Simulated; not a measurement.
# Tl4Zr2S6, a composed functional: a self-consistent calculation at fixed positions

Program: an electronic-structure code (development build), plane waves with its own PAW datasets. The cell matches entry 7019865 of the Crystallography Open Database, at 1.043 times its volume per atom. It carries a charge of +1 e.

## Input

Lengths are in Å, energies in eV and positions fractional. Keys for the starting density, mixing and convergence are left out.

```yaml
crystal:
  lattice:
    - [8.028788, 0.0, 0.0]
    - [0.0, 3.818794, 0.0]
    - [-1.356036, 0.0, 10.333544]
  atoms:
    - { symbol: Tl, position: [0.06374, 0.25, 0.66029] }
    - { symbol: Tl, position: [0.93626, 0.75, 0.33971] }
    - { symbol: Tl, position: [0.75009, 0.25, 0.00227] }
    - { symbol: Tl, position: [0.24991, 0.75, 0.99773] }
    - { symbol: Zr, position: [0.41111, 0.25, 0.33548] }
    - { symbol: Zr, position: [0.58889, 0.75, 0.66452] }
    - { symbol: S, position: [0.1362, 0.25, 0.1927] }
    - { symbol: S, position: [0.8638, 0.75, 0.8073] }
    - { symbol: S, position: [0.4565, 0.25, 0.7868] }
    - { symbol: S, position: [0.5435, 0.75, 0.2132] }
    - { symbol: S, position: [0.6888, 0.25, 0.51506] }
    - { symbol: S, position: [0.3112, 0.75, 0.48494] }
kpoints:
  mp_grid: { grid: [3, 5, 2], shift: [0.0, 0.0, 0.5] }
magnetization:
  spin_polarized: false
scf:
  occupations: { method: fermi_dirac }
  lower_state_search: "off"
hamiltonian:
  pseudopotentials: { kind: paw }
  xc:
    exchange: { pbe: { weight: 1.0, kappa: 0.616, mu: 0.1042 } }
    correlation: pbe
total_charge: 1
basis:
  ecutwfc: 420
```

## Result

- Free energy: -58468.0421 eV per cell, -4872.3368 eV per atom (its zero depends on the PAW datasets)
- Energy extrapolated to zero smearing: -58467.9677 eV per cell
- Valence electrons: 111
- k-points at the start of the run: 9
- Spin: not polarised

Electrons near each atom are the smooth valence density's integral over a sphere (radii in Å: Tl 1.40, Zr 1.40, S 1.32). The spheres may overlap, only waves up to 11 Å⁻¹ are summed, and the values aren't ionic charges.

| Atom | Electrons |
|---|---|
| Tl 1 | 11.09 |
| Tl 2 | 11.09 |
| Tl 3 | 11.11 |
| Tl 4 | 11.11 |
| Zr 5 | 9.87 |
| Zr 6 | 9.87 |
| S 7 | 5.18 |
| S 8 | 5.18 |
| S 9 | 5.21 |
| S 10 | 5.21 |
| S 11 | 5.25 |
| S 12 | 5.25 |

Long-wave Fourier components of the smooth valence density, as the integral over the cell of the density times exp(-iG·r), in electrons:

| h k l | d, Å | Re | Im |
|---|---|---|---|
| 0 0 1 | 10.334 | -4.66 | 0.00 |
| 1 0 0 | 7.960 | -3.76 | 0.00 |
| 1 0 -1 | 6.745 | 8.65 | 0.00 |
| 1 0 1 | 5.944 | -5.08 | 0.00 |
| 0 0 2 | 5.167 | -3.14 | 0.00 |
| 1 0 -2 | 4.617 | -0.62 | 0.00 |
| 1 0 2 | 4.097 | -0.93 | 0.00 |
| 2 0 0 | 3.980 | 1.17 | 0.00 |
| 2 0 -1 | 3.888 | -32.5 | 0.00 |
| 0 1 1 | 3.582 | 2.52 | 0.00 |
| 0 1 -1 | 3.582 | -2.52 | 0.00 |
| 2 0 1 | 3.562 | -8.24 | 0.00 |
| 0 0 3 | 3.445 | 28.8 | 0.00 |
| 1 1 0 | 3.443 | 1.92 | 0.00 |

This state isn't known to be the ground state.
